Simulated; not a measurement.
# Fe3La2Si4, r2SCAN: a self-consistent calculation at fixed positions

Program: an electronic-structure code (development build), plane waves with its own PAW datasets. The cell is a crystal's, with a point defect. It was generated, and needn't be a real material.

## Input

Lengths are in Å, energies in eV and positions fractional. Keys for the starting density, mixing and convergence are left out.

```yaml
crystal:
  lattice:
    - [-2.138644, 1.817219, 4.637667]
    - [4.13445, -0.052866, -0.038065]
    - [2.032911, 5.936806, -4.887655]
  atoms:
    - { symbol: Fe, position: [0.583103, 0.253663, 0.104512] }
    - { symbol: Fe, position: [0.395058, 0.761702, 0.9077] }
    - { symbol: Fe, position: [0.924313, 0.755723, 0.379781] }
    - { symbol: La, position: [0.998471, 0.965213, 0.026859] }
    - { symbol: La, position: [0.533996, 0.097118, 0.525119] }
    - { symbol: Si, position: [0.136057, 0.366736, 0.337299] }
    - { symbol: Si, position: [0.542989, 0.398902, 0.821298] }
    - { symbol: Si, position: [0.439656, 0.611245, 0.172446] }
    - { symbol: Si, position: [0.962398, 0.637115, 0.723695] }
kpoints:
  mp_grid: { grid: [4, 5, 3], shift: [0.5, 0.5, 0.0] }
magnetization:
  spin_polarized: false
scf:
  occupations: { method: methfessel_paxton, width: 0.0285 }
  lower_state_search: "off"
hamiltonian:
  pseudopotentials: { kind: paw }
  xc: r2scan
basis:
  ecutwfc: 500
```

## Result

- Free energy: -28541.9226 eV per cell, -3171.3247 eV per atom (its zero depends on the PAW datasets)
- Energy extrapolated to zero smearing: -28541.9225 eV per cell
- Valence electrons: 86
- k-points at the start of the run: 30
- Spin: not polarised

Electrons near each atom are the smooth valence density's integral over a sphere (radii in Å: Fe 1.40, La 1.40, Si 1.40). The spheres may overlap, only waves up to 11 Å⁻¹ are summed, and the values aren't ionic charges.

| Atom | Electrons |
|---|---|
| Fe 1 | 16.30 |
| Fe 2 | 16.59 |
| Fe 3 | 15.88 |
| La 4 | 8.47 |
| La 5 | 8.43 |
| Si 6 | 3.75 |
| Si 7 | 3.89 |
| Si 8 | 4.48 |
| Si 9 | 3.60 |

Long-wave Fourier components of the smooth valence density, as its integral over the cell times exp(-iG·r), in electrons:

| h k l | d, Å | Re | Im |
|---|---|---|---|
| 0 0 1 | 7.319 | 14.3 | -10.9 |
| 1 0 0 | 4.708 | -11.2 | 4.69 |
| 1 0 -1 | 4.673 | -26.8 | 1.60 |
| 1 -1 -1 | 3.808 | 8.66 | 15.6 |
| 0 1 0 | 3.752 | 5.86 | 10.9 |
| 0 0 2 | 3.660 | 14.9 | 9.49 |
| 1 -1 0 | 3.609 | -6.67 | -15.6 |
| 0 1 1 | 3.509 | -5.15 | -4.03 |
| 1 0 1 | 3.497 | -7.71 | -13.6 |
| 1 0 -2 | 3.454 | -14.1 | -12.5 |
| 0 1 -1 | 3.191 | 5.90 | -4.26 |
| 1 -1 -2 | 3.187 | 4.03 | -6.02 |
| 1 -1 1 | 2.864 | -21.3 | 0.36 |
| 0 1 2 | 2.787 | -22.6 | -0.14 |

This state isn't known to be the ground state.
